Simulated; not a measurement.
# ClY, PBE: a self-consistent calculation at fixed positions

Program: an electronic-structure code (development build), plane waves with its own PAW datasets. The cell is a known structure type with other elements put in, then strained and with its atoms displaced. It was generated, and needn't be a real material.

## Input

Lengths are in Å, energies in eV and positions fractional. Keys for the starting density, mixing and convergence are left out.

```yaml
crystal:
  lattice:
    - [0.003512, 3.06209, 3.00917]
    - [3.147011, 0.008108, 3.004574]
    - [3.146918, 3.057401, 0.008201]
  atoms:
    - { symbol: Cl, position: [0.030286, 0.035998, 0.892138] }
    - { symbol: "Y", position: [0.454567, 0.554247, 0.505561] }
kpoints:
  mp_grid: { grid: [5, 5, 5], shift: [0.0, 0.0, 0.0] }
magnetization:
  spin_polarized: false
scf:
  occupations: { method: fermi_dirac }
  lower_state_search: "off"
hamiltonian:
  pseudopotentials: { kind: paw }
  xc: pbe
basis:
  ecutwfc: 420
```

## Result

- Free energy: -4929.8395 eV per cell, -2464.9198 eV per atom (its zero depends on the PAW datasets)
- Energy extrapolated to zero smearing: -4929.7982 eV per cell
- Valence electrons: 18
- k-points at the start of the run: 63
- Spin: not polarised

Electrons near each atom are the smooth valence density's integral over a sphere (radii in Å: Cl 1.28, Y 1.40). The spheres may overlap, only waves up to 11 Å⁻¹ are summed, and the values aren't ionic charges.

| Atom | Electrons |
|---|---|
| Cl 1 | 6.22 |
| Y 2 | 8.79 |

Long-wave Fourier components of the smooth valence density, as its integral over the cell times exp(-iG·r), in electrons:

| h k l | d, Å | Re | Im |
|---|---|---|---|
| 1 1 1 | 3.548 | -2.06 | 1.69 |
| 1 0 0 | 3.543 | -1.76 | -2.59 |
| 0 1 0 | 3.535 | -1.68 | 1.11 |
| 0 0 1 | 3.535 | -2.86 | 2.93 |
| 0 1 1 | 3.145 | 8.36 | -0.44 |
| 1 0 1 | 3.056 | 8.26 | 2.96 |
| 1 1 0 | 3.003 | 8.33 | -1.68 |
| 1 1 2 | 2.193 | 4.50 | 1.10 |
| 1 -1 0 | 2.191 | 4.64 | 2.06 |
| 1 2 1 | 2.173 | 4.88 | -1.33 |
| 1 0 -1 | 2.171 | 4.35 | -0.34 |
| 2 1 1 | 2.146 | 5.02 | 0.77 |
| 0 1 -1 | 2.137 | 4.21 | -2.37 |
| 1 2 2 | 1.885 | -1.45 | 1.80 |

This state isn't known to be the ground state.
